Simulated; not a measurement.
# Ga4La, PBE: a self-consistent calculation at fixed positions

Program: an electronic-structure code (development build), plane waves with its own PAW datasets. The cell is a crystal's, with a point defect. It was generated, and needn't be a real material.

## Input

Lengths are in Å, energies in eV and positions fractional. Keys for the starting density, mixing and convergence are left out.

```yaml
crystal:
  lattice:
    - [-0.082439, 4.33473, -0.029437]
    - [4.471809, -0.082439, -0.045219]
    - [2.254935, 2.165368, -5.866313]
  atoms:
    - { symbol: Ga, position: [0.738738, 0.291186, 0.484482] }
    - { symbol: Ga, position: [0.232156, 0.755227, 0.565792] }
    - { symbol: La, position: [0.025538, 0.994309, 0.97518] }
    - { symbol: Ga, position: [0.378505, 0.383126, 0.220472] }
    - { symbol: Ga, position: [0.570776, 0.601807, 0.765436] }
kpoints:
  mp_grid: { grid: [5, 4, 3], shift: [0.0, 0.5, 0.0] }
magnetization:
  spin_polarized: false
scf:
  occupations: { method: fermi_dirac }
  lower_state_search: "off"
hamiltonian:
  pseudopotentials: { kind: paw }
  xc: pbe
basis:
  ecutwfc: 420
```

## Result

- Free energy: -21383.7065 eV per cell, -4276.7413 eV per atom (its zero depends on the PAW datasets)
- Energy extrapolated to zero smearing: -21383.6630 eV per cell
- Valence electrons: 63
- k-points at the start of the run: 30
- Spin: not polarised

Electrons near each atom are the smooth valence density's integral over a sphere (radii in Å: Ga 1.40, La 1.40). The spheres may overlap, only waves up to 11 Å⁻¹ are summed, and the values aren't ionic charges.

| Atom | Electrons |
|---|---|
| Ga 1 | 11.94 |
| Ga 2 | 12.07 |
| La 3 | 8.17 |
| Ga 4 | 11.99 |
| Ga 5 | 12.23 |

Long-wave Fourier components of the smooth valence density, as its integral over the cell times exp(-iG·r), in electrons:

| h k l | d, Å | Re | Im |
|---|---|---|---|
| 0 0 1 | 5.828 | -10.9 | 4.94 |
| 0 1 1 | 4.202 | -12.3 | 0.67 |
| 0 1 0 | 4.144 | -12.5 | -0.18 |
| 1 0 1 | 4.080 | -3.07 | -3.23 |
| 1 0 0 | 4.042 | -10.7 | -3.69 |
| 1 -1 0 | 3.171 | 4.65 | -3.16 |
| 1 1 1 | 3.054 | 3.78 | 8.51 |
| 0 1 2 | 2.963 | 20.0 | -0.42 |
| 0 0 2 | 2.914 | 1.19 | -5.16 |
| 1 0 2 | 2.913 | 6.49 | 5.25 |
| 0 1 -1 | 2.902 | 19.4 | -0.34 |
| 1 0 -1 | 2.872 | 6.60 | -1.43 |
| 1 -1 -1 | 2.790 | 22.9 | 5.67 |
| 1 -1 1 | 2.780 | 20.7 | 1.33 |

This state isn't known to be the ground state.
